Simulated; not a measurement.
# Pt4La2, r2SCAN: a self-consistent calculation at fixed positions

Program: an electronic-structure code (development build), plane waves with its own PAW datasets. The cell is a slab in vacuum. It was generated, and needn't be a real material.

## Input

Lengths are in Å, energies in eV and positions fractional. Keys for the starting density, mixing and convergence are left out.

```yaml
crystal:
  lattice:
    - [5.465905, 0.0, 0.0]
    - [2.954437, 4.57513, 0.0]
    - [0.0, 0.0, 19.8233819]
  atoms:
    - { symbol: Pt, position: [0.658837, 0.707972, 0.43686131] }
    - { symbol: Pt, position: [0.196474, 0.656988, 0.42878657] }
    - { symbol: Pt, position: [0.838019, 0.877409, 0.55232523] }
    - { symbol: Pt, position: [0.705994, 0.193709, 0.43717126] }
    - { symbol: La, position: [0.189494, 0.221267, 0.5184034] }
    - { symbol: La, position: [0.513497, 0.569506, 0.57121343] }
kpoints:
  mp_grid: { grid: [4, 4, 1], shift: [0.0, 0.0, 0.0] }
magnetization:
  spin_polarized: false
scf:
  occupations: { method: fermi_dirac, width: 0.1404 }
  lower_state_search: "off"
hamiltonian:
  pseudopotentials: { kind: paw }
  xc: r2scan
efield:
  axis: 3
  dipole_correction: true
basis:
  ecutwfc: 500
```

## Result

- Free energy: -62678.1310 eV per cell, -10446.3552 eV per atom (its zero depends on the PAW datasets)
- Energy extrapolated to zero smearing: -62678.0127 eV per cell
- Valence electrons: 94
- k-points at the start of the run: 10
- Spin: not polarised

Electrons near each atom are the smooth valence density's integral over a sphere (radii in Å: Pt 1.40, La 1.40). The spheres may overlap, only waves up to 11 Å⁻¹ are summed, and the values aren't ionic charges.

| Atom | Electrons |
|---|---|
| Pt 1 | 17.01 |
| Pt 2 | 17.01 |
| Pt 3 | 17.00 |
| Pt 4 | 17.06 |
| La 5 | 8.31 |
| La 6 | 8.27 |

Long-wave Fourier components of the smooth valence density, as its integral over the cell times exp(-iG·r), in electrons:

| h k l | d, Å | Re | Im |
|---|---|---|---|
| 0 0 1 | 19.823 | -85.9 | -9.85 |
| 0 0 2 | 9.912 | 64.1 | 17.4 |
| 0 0 3 | 6.608 | -34.8 | -20.8 |
| 0 0 4 | 4.956 | 5.29 | 19.5 |
| 1 1 0 | 4.792 | 7.74 | 16.7 |
| 1 1 1 | 4.657 | -5.10 | -18.9 |
| 1 1 -1 | 4.657 | -7.54 | -11.4 |
| 1 0 0 | 4.592 | -3.47 | 19.0 |
| 0 1 0 | 4.575 | -1.11 | 18.7 |
| 1 0 1 | 4.473 | 3.26 | -15.1 |
| 1 0 -1 | 4.473 | 2.35 | -20.0 |
| 0 1 1 | 4.458 | 1.94 | -12.6 |
| 0 1 -1 | 4.458 | -1.10 | -20.5 |
| 1 1 2 | 4.314 | 0.80 | 17.7 |

This state isn't known to be the ground state.
